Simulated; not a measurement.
# DyAg2In, a composed functional: a self-consistent calculation at fixed positions

Program: an electronic-structure code (development build), plane waves with its own PAW datasets. The cell matches entry 1509789 of the Crystallography Open Database, at 1.014 times its volume per atom.

## Input

Lengths are in Å, energies in eV and positions fractional. Keys for the starting density, mixing and convergence are left out.

```yaml
crystal:
  lattice:
    - [0.0, 3.451176, 3.451176]
    - [3.451176, 0.0, 3.451176]
    - [3.451176, 3.451176, 0.0]
  atoms:
    - { symbol: Dy, position: [0.0, 0.0, 0.0] }
    - { symbol: Ag, position: [0.25, 0.25, 0.25] }
    - { symbol: Ag, position: [0.75, 0.75, 0.75] }
    - { symbol: In, position: [0.5, 0.5, 0.5] }
kpoints:
  mp_grid: { grid: [5, 5, 5], shift: [0.0, 0.0, 0.0] }
magnetization:
  spin_polarized: false
scf:
  occupations: { method: fermi_dirac }
  lower_state_search: "off"
hamiltonian:
  pseudopotentials: { kind: paw }
  xc:
    exchange: { pbe: { weight: 1.0, kappa: 1.229, mu: 0.178 } }
    correlation: pbe
basis:
  ecutwfc: 420
```

## Result

- Free energy: -31247.2298 eV per cell, -7811.8074 eV per atom (its zero depends on the PAW datasets)
- Energy extrapolated to zero smearing: -31246.8112 eV per cell
- Valence electrons: 71
- k-points at the start of the run: 10
- Spin: not polarised

Electrons near each atom are the smooth valence density's integral over a sphere (radii in Å: Dy 1.40, Ag 1.40, In 1.40). The spheres may overlap, only waves up to 11 Å⁻¹ are summed, and the values aren't ionic charges.

| Atom | Electrons |
|---|---|
| Dy 1 | 17.95 |
| Ag 2 | 18.13 |
| Ag 3 | 18.13 |
| In 4 | 11.50 |

Long-wave Fourier components of the smooth valence density, as its integral over the cell times exp(-iG·r), in electrons:

| h k l | d, Å | Re | Im |
|---|---|---|---|
| 0 0 1 | 3.985 | 5.67 | 0.00 |
| 0 1 0 | 3.985 | 5.67 | 0.00 |
| 1 0 0 | 3.985 | 5.67 | 0.00 |
| 1 1 1 | 3.985 | 5.67 | 0.00 |
| 0 1 1 | 3.451 | -5.35 | 0.00 |
| 1 0 1 | 3.451 | -5.35 | 0.00 |
| 1 1 0 | 3.451 | -5.35 | 0.00 |
| 0 1 -1 | 2.440 | 37.9 | 0.00 |
| 1 0 -1 | 2.440 | 37.9 | 0.00 |
| 1 1 2 | 2.440 | 37.9 | 0.00 |
| 1 2 1 | 2.440 | 37.9 | 0.00 |
| 1 -1 0 | 2.440 | 37.9 | 0.00 |
| 2 1 1 | 2.440 | 37.9 | 0.00 |
| 0 1 2 | 2.081 | 4.13 | 0.00 |

This state isn't known to be the ground state.
